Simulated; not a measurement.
# Na2O3Co, PBE0: a self-consistent calculation at fixed positions

Program: an electronic-structure code (development build), plane waves with its own PAW datasets. The cell is a known structure type with other elements put in, then strained and with its atoms displaced. It was generated, and needn't be a real material.

## Input

Lengths are in Å, energies in eV and positions fractional. Keys for the starting density, mixing and convergence are left out.

```yaml
crystal:
  lattice:
    - [2.243856, 2.308587, 0.008647]
    - [2.222558, -2.2878, -0.008647]
    - [1.413316, -0.03119, -10.156224]
  atoms:
    - { symbol: Na, position: [0.416046, 0.425829, 0.733181] }
    - { symbol: Na, position: [0.578284, 0.565822, 0.271718] }
    - { symbol: O, position: [0.968925, 0.98927, 0.65582] }
    - { symbol: O, position: [0.003446, 0.010225, 0.343148] }
    - { symbol: Co, position: [0.003357, 0.96873, 0.501891], spin: 3.0 }
    - { symbol: O, position: [0.481382, 0.497798, 0.498864] }
kpoints:
  mp_grid: { grid: [6, 6, 2], shift: [0, 0, 0] }
magnetization:
  spin_polarized: true
scf:
  occupations: { method: fermi_dirac }
hamiltonian:
  pseudopotentials: { kind: paw }
  xc: pbe0
basis:
  ecutwfc: 420
```

## Result

- Free energy: -9797.2680 eV per cell, -1632.8780 eV per atom (its zero depends on the PAW datasets)
- Energy extrapolated to zero smearing: -9797.2645 eV per cell
- Valence electrons: 53
- k-points at the start of the run: 40
- Spin: collinear
- Total spin moment of the cell: about 3.0 μB

Electrons near each atom are the smooth valence density's integral over a sphere (radii in Å: Na 1.40, O 0.95, Co 1.39). The spheres may overlap, only waves up to 11 Å⁻¹ are summed, and the values aren't ionic charges. The spin moments are the program's own, from other spheres that don't overlap.

| Atom | Electrons | Spin moment, μB |
|---|---|---|
| Na 1 | 8.41 | 0.00 |
| Na 2 | 8.47 | 0.00 |
| O 3 | 5.85 | 0.23 |
| O 4 | 5.80 | 0.23 |
| Co 5 | 18.32 | 2.06 |
| O 6 | 5.57 | -0.02 |

Long-wave Fourier components of the smooth valence density, as its integral over the cell times exp(-iG·r), in electrons:

| h k l | d, Å | Re | Im |
|---|---|---|---|
| 0 0 1 | 10.156 | -31.2 | 0.14 |
| 0 0 2 | 5.078 | 0.68 | 0.17 |
| 0 0 3 | 3.385 | -2.97 | 0.22 |
| 1 0 0 | 3.204 | 5.42 | -0.22 |
| 0 1 0 | 3.171 | 4.73 | 2.10 |
| 1 0 1 | 3.142 | -5.83 | 0.48 |
| 0 1 1 | 3.121 | -6.06 | -2.16 |
| 1 0 -1 | 2.975 | -16.9 | 0.10 |
| 0 1 -1 | 2.941 | -15.9 | -2.66 |
| 1 0 2 | 2.833 | 14.6 | -1.47 |
| 0 1 2 | 2.825 | 14.6 | 1.86 |
| 1 0 -2 | 2.601 | 15.5 | -0.12 |
| 0 1 -2 | 2.572 | 15.6 | 3.19 |
| 0 0 4 | 2.539 | 20.5 | -1.18 |

This state isn't known to be the ground state. A hybrid can settle in a wrong state on a partly filled d or f shell, so these values are doubtful.
